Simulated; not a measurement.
# Bi2F6NaMo, PBE: a self-consistent calculation at fixed positions

Program: an electronic-structure code (development build), plane waves with its own PAW datasets. The cell is a known structure type with other elements put in, at an estimated volume. It was generated, and needn't be a real material.

## Input

Lengths are in Å, energies in eV and positions fractional. Keys for the starting density, mixing and convergence are left out.

```yaml
crystal:
  lattice:
    - [0.0, 4.387553, 4.387553]
    - [4.387553, 0.0, 4.387553]
    - [4.387553, 4.387553, 0.0]
  atoms:
    - { symbol: Bi, position: [0.25, 0.25, 0.25] }
    - { symbol: Bi, position: [0.75, 0.75, 0.75] }
    - { symbol: F, position: [0.765, 0.235, 0.235] }
    - { symbol: F, position: [0.235, 0.765, 0.235] }
    - { symbol: F, position: [0.235, 0.765, 0.765] }
    - { symbol: F, position: [0.765, 0.235, 0.765] }
    - { symbol: F, position: [0.235, 0.235, 0.765] }
    - { symbol: F, position: [0.765, 0.765, 0.235] }
    - { symbol: Na, position: [0.5, 0.5, 0.5] }
    - { symbol: Mo, position: [0.0, 0.0, 0.0] }
kpoints:
  mp_grid: { grid: [4, 4, 4], shift: [0.0, 0.0, 0.0] }
magnetization:
  spin_polarized: false
scf:
  occupations: { method: fermi_dirac, width: 0.0334 }
  lower_state_search: "off"
hamiltonian:
  pseudopotentials: { kind: paw }
  xc: pbe
basis:
  ecutwfc: 420
```

## Result

- Free energy: -36084.2524 eV per cell, -3608.4252 eV per atom (its zero depends on the PAW datasets)
- Energy extrapolated to zero smearing: -36084.2147 eV per cell
- Valence electrons: 95
- k-points at the start of the run: 8
- Spin: not polarised

Electrons near each atom are the smooth valence density's integral over a sphere (radii in Å: Bi 1.40, F 0.96, Na 1.40, Mo 1.40). The spheres may overlap, only waves up to 11 Å⁻¹ are summed, and the values aren't ionic charges.

| Atom | Electrons |
|---|---|
| Bi 1 | 12.54 |
| Bi 2 | 12.54 |
| F 3 | 6.67 |
| F 4 | 6.67 |
| F 5 | 6.67 |
| F 6 | 6.67 |
| F 7 | 6.67 |
| F 8 | 6.67 |
| Na 9 | 8.36 |
| Mo 10 | 12.66 |

Long-wave Fourier components of the smooth valence density, as its integral over the cell times exp(-iG·r), in electrons:

| h k l | d, Å | Re | Im |
|---|---|---|---|
| 0 0 1 | 5.066 | 6.66 | 0.00 |
| 0 1 0 | 5.066 | 6.66 | 0.00 |
| 1 0 0 | 5.066 | 6.66 | 0.00 |
| 1 1 1 | 5.066 | 6.66 | 0.00 |
| 0 1 1 | 4.388 | 9.11 | 0.00 |
| 1 0 1 | 4.388 | 9.11 | 0.00 |
| 1 1 0 | 4.388 | 9.11 | 0.00 |
| 0 1 -1 | 3.103 | 20.0 | 0.00 |
| 1 0 -1 | 3.103 | 20.0 | 0.00 |
| 1 1 2 | 3.103 | 20.0 | 0.00 |
| 1 -1 0 | 3.103 | 20.0 | 0.00 |
| 1 2 1 | 3.103 | 20.0 | 0.00 |
| 2 1 1 | 3.103 | 20.0 | 0.00 |
| 0 1 2 | 2.646 | -0.57 | 0.00 |

This state isn't known to be the ground state.
